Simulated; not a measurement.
# S10Se2Pb4, a composed functional: a self-consistent calculation at fixed positions

Program: an electronic-structure code (development build), plane waves with its own PAW datasets. The cell is a known structure type with other elements put in, at an estimated volume. It was generated, and needn't be a real material.

## Input

Lengths are in Å, energies in eV and positions fractional. Keys for the starting density, mixing and convergence are left out.

```yaml
crystal:
  lattice:
    - [0.0, 6.52744, 0.0]
    - [7.936116, -3.26372, 0.0]
    - [3.541902, 0.0, -7.29912]
  atoms:
    - { symbol: S, position: [0.2535, 0.0, 0.0] }
    - { symbol: S, position: [0.7465, 0.0, 0.0] }
    - { symbol: S, position: [0.715, 0.43, 0.7085] }
    - { symbol: S, position: [0.285, 0.57, 0.2915] }
    - { symbol: Se, position: [0.8317, 0.6634, 0.6586] }
    - { symbol: Se, position: [0.1683, 0.3366, 0.3414] }
    - { symbol: Pb, position: [0.5255, 0.051, 0.7269] }
    - { symbol: Pb, position: [0.4745, 0.949, 0.2731] }
    - { symbol: S, position: [0.1024, 0.2048, 0.5736] }
    - { symbol: S, position: [0.8976, 0.7952, 0.4264] }
    - { symbol: S, position: [0.0693, 0.712, 0.7526] }
    - { symbol: S, position: [0.3573, 0.288, 0.2474] }
    - { symbol: S, position: [0.9307, 0.288, 0.2474] }
    - { symbol: S, position: [0.6427, 0.712, 0.7526] }
    - { symbol: Pb, position: [0.1473, 0.2946, 0.8913] }
    - { symbol: Pb, position: [0.8527, 0.7054, 0.1087] }
kpoints:
  mp_grid: { grid: [3, 3, 3], shift: [0.0, 0.5, 0.0] }
magnetization:
  spin_polarized: false
scf:
  occupations: { method: fermi_dirac }
  lower_state_search: "off"
hamiltonian:
  pseudopotentials: { kind: paw }
  xc: { exchange: r2scan, correlation: pbe }
basis:
  ecutwfc: 500
```

## Result

- Free energy: -67662.5856 eV per cell, -4228.9116 eV per atom (its zero depends on the PAW datasets)
- Energy extrapolated to zero smearing: -67662.5856 eV per cell
- Valence electrons: 148
- k-points at the start of the run: 10
- Spin: not polarised

Electrons near each atom are the smooth valence density's integral over a sphere (radii in Å: S 1.32, Se 1.40, Pb 1.40). The spheres may overlap, only waves up to 11 Å⁻¹ are summed, and the values aren't ionic charges.

| Atom | Electrons |
|---|---|
| S 1 | 5.48 |
| S 2 | 5.48 |
| S 3 | 6.50 |
| S 4 | 6.50 |
| Se 5 | 18.94 |
| Se 6 | 18.94 |
| Pb 7 | 11.85 |
| Pb 8 | 11.85 |
| S 9 | 6.51 |
| S 10 | 6.51 |
| S 11 | 6.51 |
| S 12 | 6.51 |
| S 13 | 6.51 |
| S 14 | 6.51 |
| Pb 15 | 11.83 |
| Pb 16 | 11.83 |

Long-wave Fourier components of the smooth valence density, as its integral over the cell times exp(-iG·r), in electrons:

| h k l | d, Å | Re | Im |
|---|---|---|---|
| 0 0 1 | 7.299 | -1.88 | 0.00 |
| 0 1 0 | 7.140 | 0.08 | 0.00 |
| 0 1 1 | 6.799 | -0.49 | 0.00 |
| 1 0 0 | 5.937 | 13.4 | 0.00 |
| 1 -1 0 | 5.937 | 13.4 | 0.00 |
| 1 0 1 | 5.079 | -22.1 | 0.00 |
| 1 -1 -1 | 5.079 | -22.1 | 0.00 |
| 0 1 -1 | 4.259 | 17.3 | 0.00 |
| 1 0 -1 | 4.244 | 19.9 | 0.00 |
| 1 -1 1 | 4.244 | 19.9 | 0.00 |
| 0 1 2 | 4.043 | 33.6 | 0.00 |
| 1 1 1 | 4.041 | 7.03 | 0.00 |
| 1 -2 -1 | 4.041 | 7.03 | 0.00 |
| 0 2 1 | 3.961 | 30.0 | 0.00 |

This state isn't known to be the ground state.
